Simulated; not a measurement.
# Ge4N4F2, r2SCAN: a self-consistent calculation at fixed positions

Program: an electronic-structure code (development build), plane waves with its own PAW datasets. The cell is a known structure type with other elements put in, at an estimated volume. It was generated, and needn't be a real material.

## Input

Lengths are in Å, energies in eV and positions fractional. Keys for the starting density, mixing and convergence are left out.

```yaml
crystal:
  lattice:
    - [4.83001, 2.981885, 0.0]
    - [4.83001, -2.981885, 0.0]
    - [0.0, 0.0, -5.292949]
  atoms:
    - { symbol: Ge, position: [0.321, 0.027, 0.659] }
    - { symbol: Ge, position: [0.679, 0.973, 0.159] }
    - { symbol: Ge, position: [0.973, 0.679, 0.659] }
    - { symbol: Ge, position: [0.027, 0.321, 0.159] }
    - { symbol: "N", position: [0.342, 0.066, 0.319] }
    - { symbol: "N", position: [0.658, 0.934, 0.819] }
    - { symbol: "N", position: [0.934, 0.658, 0.319] }
    - { symbol: "N", position: [0.066, 0.342, 0.819] }
    - { symbol: F, position: [0.259, 0.741, 0.77] }
    - { symbol: F, position: [0.741, 0.259, 0.27] }
kpoints:
  mp_grid: { grid: [4, 4, 4], shift: [0.5, 0.5, 0.5] }
magnetization:
  spin_polarized: false
scf:
  occupations: { method: fermi_dirac, width: 0.0259 }
  lower_state_search: "off"
hamiltonian:
  pseudopotentials: { kind: paw }
  xc: r2scan
basis:
  ecutwfc: 500
```

## Result

- Free energy: -20367.3735 eV per cell, -2036.7374 eV per atom (its zero depends on the PAW datasets)
- Energy extrapolated to zero smearing: -20367.3724 eV per cell
- Valence electrons: 90
- k-points at the start of the run: 12
- Spin: not polarised

Electrons near each atom are the smooth valence density's integral over a sphere (radii in Å: Ge 1.40, N 1.02, F 0.96). The spheres may overlap, only waves up to 11 Å⁻¹ are summed, and the values aren't ionic charges.

| Atom | Electrons |
|---|---|
| Ge 1 | 13.79 |
| Ge 2 | 13.79 |
| Ge 3 | 13.79 |
| Ge 4 | 13.79 |
| N 5 | 5.02 |
| N 6 | 5.02 |
| N 7 | 5.02 |
| N 8 | 5.02 |
| F 9 | 6.77 |
| F 10 | 6.77 |

Long-wave Fourier components of the smooth valence density, as its integral over the cell times exp(-iG·r), in electrons:

| h k l | d, Å | Re | Im |
|---|---|---|---|
| 0 1 0 | 5.075 | 15.6 | 0.00 |
| 1 0 0 | 5.075 | 15.6 | 0.00 |
| 1 1 0 | 4.830 | -28.8 | 0.00 |
| 0 1 1 | 3.663 | -21.3 | -8.25 |
| 0 1 -1 | 3.663 | 21.3 | -8.25 |
| 1 0 1 | 3.663 | 21.3 | 8.25 |
| 1 0 -1 | 3.663 | -21.3 | 8.25 |
| 1 -1 0 | 2.982 | -23.4 | 0.00 |
| 1 2 0 | 2.833 | -29.2 | 0.00 |
| 2 1 0 | 2.833 | -29.2 | 0.00 |
| 0 0 2 | 2.647 | -32.8 | -20.1 |
| 1 -1 1 | 2.598 | 16.3 | 23.6 |
| 1 -1 -1 | 2.598 | -16.3 | 23.6 |
| 0 2 0 | 2.537 | -2.80 | 0.00 |

This state isn't known to be the ground state.
